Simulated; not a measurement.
# Ni4F2, r2SCAN: a self-consistent calculation at fixed positions

Program: an electronic-structure code (development build), plane waves with its own PAW datasets. The cell is a known structure type with other elements put in, then strained and with its atoms displaced. It was generated, and needn't be a real material.

## Input

Lengths are in Å, energies in eV and positions fractional. Keys for the starting density, mixing and convergence are left out.

```yaml
crystal:
  lattice:
    - [1.441497, 2.307781, -0.06102]
    - [-1.350554, 2.255276, -0.058488]
    - [-0.039397, -1.768542, 9.994092]
  atoms:
    - { symbol: Ni, position: [0.270868, 0.252114, 0.875203] }
    - { symbol: Ni, position: [0.709453, 0.714072, 0.117415] }
    - { symbol: Ni, position: [0.100965, 0.149574, 0.373657] }
    - { symbol: Ni, position: [0.922558, 0.836063, 0.640526] }
    - { symbol: F, position: [0.404616, 0.423975, 0.258367] }
    - { symbol: F, position: [0.501995, 0.620453, 0.746718] }
kpoints:
  mp_grid: { grid: [7, 8, 2], shift: [0.5, 0.0, 0.0] }
magnetization:
  spin_polarized: false
scf:
  occupations: { method: fermi_dirac }
  lower_state_search: "off"
hamiltonian:
  pseudopotentials: { kind: paw }
  xc: r2scan
basis:
  ecutwfc: 500
```

## Result

- Free energy: -24992.3881 eV per cell, -4165.3980 eV per atom (its zero depends on the PAW datasets)
- Energy extrapolated to zero smearing: -24992.2106 eV per cell
- Valence electrons: 86
- k-points at the start of the run: 58
- Spin: not polarised

Electrons near each atom are the smooth valence density's integral over a sphere (radii in Å: Ni 1.38, F 0.96). The spheres may overlap, only waves up to 11 Å⁻¹ are summed, and the values aren't ionic charges.

| Atom | Electrons |
|---|---|
| Ni 1 | 17.81 |
| Ni 2 | 17.50 |
| Ni 3 | 17.86 |
| Ni 4 | 18.47 |
| F 5 | 6.86 |
| F 6 | 6.99 |

Long-wave Fourier components of the smooth valence density, as its integral over the cell times exp(-iG·r), in electrons:

| h k l | d, Å | Re | Im |
|---|---|---|---|
| 0 0 1 | 9.944 | 1.47 | 1.63 |
| 0 0 2 | 4.972 | -14.1 | 0.77 |
| 0 0 3 | 3.315 | 5.54 | -4.40 |
| 0 0 4 | 2.486 | -38.7 | 1.41 |
| 1 0 0 | 2.408 | 7.36 | -4.37 |
| 1 0 -1 | 2.401 | -20.8 | 0.30 |
| 0 1 0 | 2.328 | 2.94 | 1.28 |
| 0 1 -1 | 2.321 | -6.74 | -1.67 |
| 1 0 1 | 2.285 | -12.1 | 3.16 |
| 1 1 -1 | 2.280 | -1.29 | -2.57 |
| 1 0 -2 | 2.266 | -29.4 | 2.10 |
| 1 1 0 | 2.235 | -15.7 | -2.86 |
| 0 1 1 | 2.216 | -13.7 | 2.48 |
| 1 1 -2 | 2.210 | -21.4 | -1.50 |

This state isn't known to be the ground state.
